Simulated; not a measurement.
# ZnAgCl3, r2SCAN: a self-consistent calculation at fixed positions

Program: an electronic-structure code (development build), plane waves with its own PAW datasets. The cell is a known structure type with other elements put in, at an estimated volume. It was generated, and needn't be a real material.

## Input

Lengths are in Å, energies in eV and positions fractional. Keys for the starting density, mixing and convergence are left out.

```yaml
crystal:
  lattice:
    - [4.694658, 0.0, 0.0]
    - [0.0, 4.694658, 0.0]
    - [0.0, 0.0, 4.694658]
  atoms:
    - { symbol: Zn, position: [0.5, 0.5, 0.5] }
    - { symbol: Ag, position: [0.0, 0.0, 0.0] }
    - { symbol: Cl, position: [0.5, 0.5, 0.0] }
    - { symbol: Cl, position: [0.0, 0.5, 0.5] }
    - { symbol: Cl, position: [0.5, 0.0, 0.5] }
kpoints:
  mp_grid: { grid: [4, 4, 4], shift: [0.0, 0.0, 0.0] }
magnetization:
  spin_polarized: false
scf:
  occupations: { method: methfessel_paxton, width: 0.028 }
  lower_state_search: "off"
hamiltonian:
  pseudopotentials: { kind: paw }
  xc: r2scan
basis:
  ecutwfc: 500
```

## Result

- Free energy: -14184.1671 eV per cell, -2836.8334 eV per atom (its zero depends on the PAW datasets)
- Energy extrapolated to zero smearing: -14184.1671 eV per cell
- Valence electrons: 52
- k-points at the start of the run: 10
- Spin: not polarised

Electrons near each atom are the smooth valence density's integral over a sphere (radii in Å: Zn 1.40, Ag 1.40, Cl 1.28). The spheres may overlap, only waves up to 11 Å⁻¹ are summed, and the values aren't ionic charges.

| Atom | Electrons |
|---|---|
| Zn 1 | 11.45 |
| Ag 2 | 17.63 |
| Cl 3 | 6.31 |
| Cl 4 | 6.31 |
| Cl 5 | 6.31 |

Long-wave Fourier components of the smooth valence density, as its integral over the cell times exp(-iG·r), in electrons:

| h k l | d, Å | Re | Im |
|---|---|---|---|
| 0 0 1 | 4.695 | 0.45 | 0.00 |
| 0 1 0 | 4.695 | 0.45 | 0.00 |
| 1 0 0 | 4.695 | 0.45 | 0.00 |
| 0 1 1 | 3.320 | 18.2 | 0.00 |
| 0 1 -1 | 3.320 | 18.2 | 0.00 |
| 1 0 1 | 3.320 | 18.2 | 0.00 |
| 1 0 -1 | 3.320 | 18.2 | 0.00 |
| 1 1 0 | 3.320 | 18.2 | 0.00 |
| 1 -1 0 | 3.320 | 18.2 | 0.00 |
| 1 1 1 | 2.711 | 12.8 | 0.00 |
| 1 1 -1 | 2.711 | 12.8 | 0.00 |
| 1 -1 1 | 2.711 | 12.8 | 0.00 |
| 1 -1 -1 | 2.711 | 12.8 | 0.00 |
| 0 0 2 | 2.347 | 24.3 | 0.00 |

This state isn't known to be the ground state.
